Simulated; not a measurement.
# Fe2NiMoO6, r2SCAN: a self-consistent calculation at fixed positions

Program: an electronic-structure code (development build), plane waves with its own PAW datasets. The cell is a known structure type with other elements put in, at an estimated volume. It was generated, and needn't be a real material.

## Input

Lengths are in Å, energies in eV and positions fractional. Keys for the starting density, mixing and convergence are left out.

```yaml
crystal:
  lattice:
    - [0.0, 3.51731, 3.51731]
    - [3.51731, 0.0, 3.51731]
    - [3.51731, 3.51731, 0.0]
  atoms:
    - { symbol: Fe, position: [0.25, 0.25, 0.25] }
    - { symbol: Fe, position: [0.75, 0.75, 0.75] }
    - { symbol: Ni, position: [0.0, 0.0, 0.0] }
    - { symbol: Mo, position: [0.5, 0.5, 0.5] }
    - { symbol: O, position: [0.7395, 0.2605, 0.2605] }
    - { symbol: O, position: [0.2605, 0.7395, 0.2605] }
    - { symbol: O, position: [0.2605, 0.7395, 0.7395] }
    - { symbol: O, position: [0.7395, 0.2605, 0.7395] }
    - { symbol: O, position: [0.2605, 0.2605, 0.7395] }
    - { symbol: O, position: [0.7395, 0.7395, 0.2605] }
kpoints:
  mp_grid: { grid: [5, 5, 5], shift: [0.0, 0.0, 0.0] }
magnetization:
  spin_polarized: false
scf:
  occupations: { method: gaussian, width: 0.0817 }
  lower_state_search: "off"
hamiltonian:
  pseudopotentials: { kind: paw }
  xc: r2scan
basis:
  ecutwfc: 500
```

## Result

- Free energy: -23176.8778 eV per cell, -2317.6878 eV per atom (its zero depends on the PAW datasets)
- Energy extrapolated to zero smearing: -23176.8483 eV per cell
- Valence electrons: 100
- k-points at the start of the run: 10
- Spin: not polarised

Electrons near each atom are the smooth valence density's integral over a sphere (radii in Å: Fe 1.40, Ni 1.38, Mo 1.40, O 0.95). The spheres may overlap, only waves up to 11 Å⁻¹ are summed, and the values aren't ionic charges.

| Atom | Electrons |
|---|---|
| Fe 1 | 15.00 |
| Fe 2 | 15.00 |
| Ni 3 | 19.58 |
| Mo 4 | 17.52 |
| O 5 | 6.02 |
| O 6 | 6.02 |
| O 7 | 6.02 |
| O 8 | 6.02 |
| O 9 | 6.02 |
| O 10 | 6.02 |

Long-wave Fourier components of the smooth valence density, as its integral over the cell times exp(-iG·r), in electrons:

| h k l | d, Å | Re | Im |
|---|---|---|---|
| 0 0 1 | 4.061 | 3.39 | 0.00 |
| 0 1 0 | 4.061 | 3.39 | 0.00 |
| 1 0 0 | 4.061 | 3.39 | 0.00 |
| 1 1 1 | 4.061 | 3.39 | 0.00 |
| 0 1 1 | 3.517 | 8.25 | 0.00 |
| 1 0 1 | 3.517 | 8.25 | 0.00 |
| 1 1 0 | 3.517 | 8.25 | 0.00 |
| 1 -1 0 | 2.487 | 30.9 | 0.00 |
| 0 1 -1 | 2.487 | 30.9 | 0.00 |
| 1 0 -1 | 2.487 | 30.9 | 0.00 |
| 1 2 1 | 2.487 | 30.9 | 0.00 |
| 2 1 1 | 2.487 | 30.9 | 0.00 |
| 1 1 2 | 2.487 | 30.9 | 0.00 |
| 1 -1 1 | 2.121 | 6.57 | 0.00 |

This state isn't known to be the ground state.
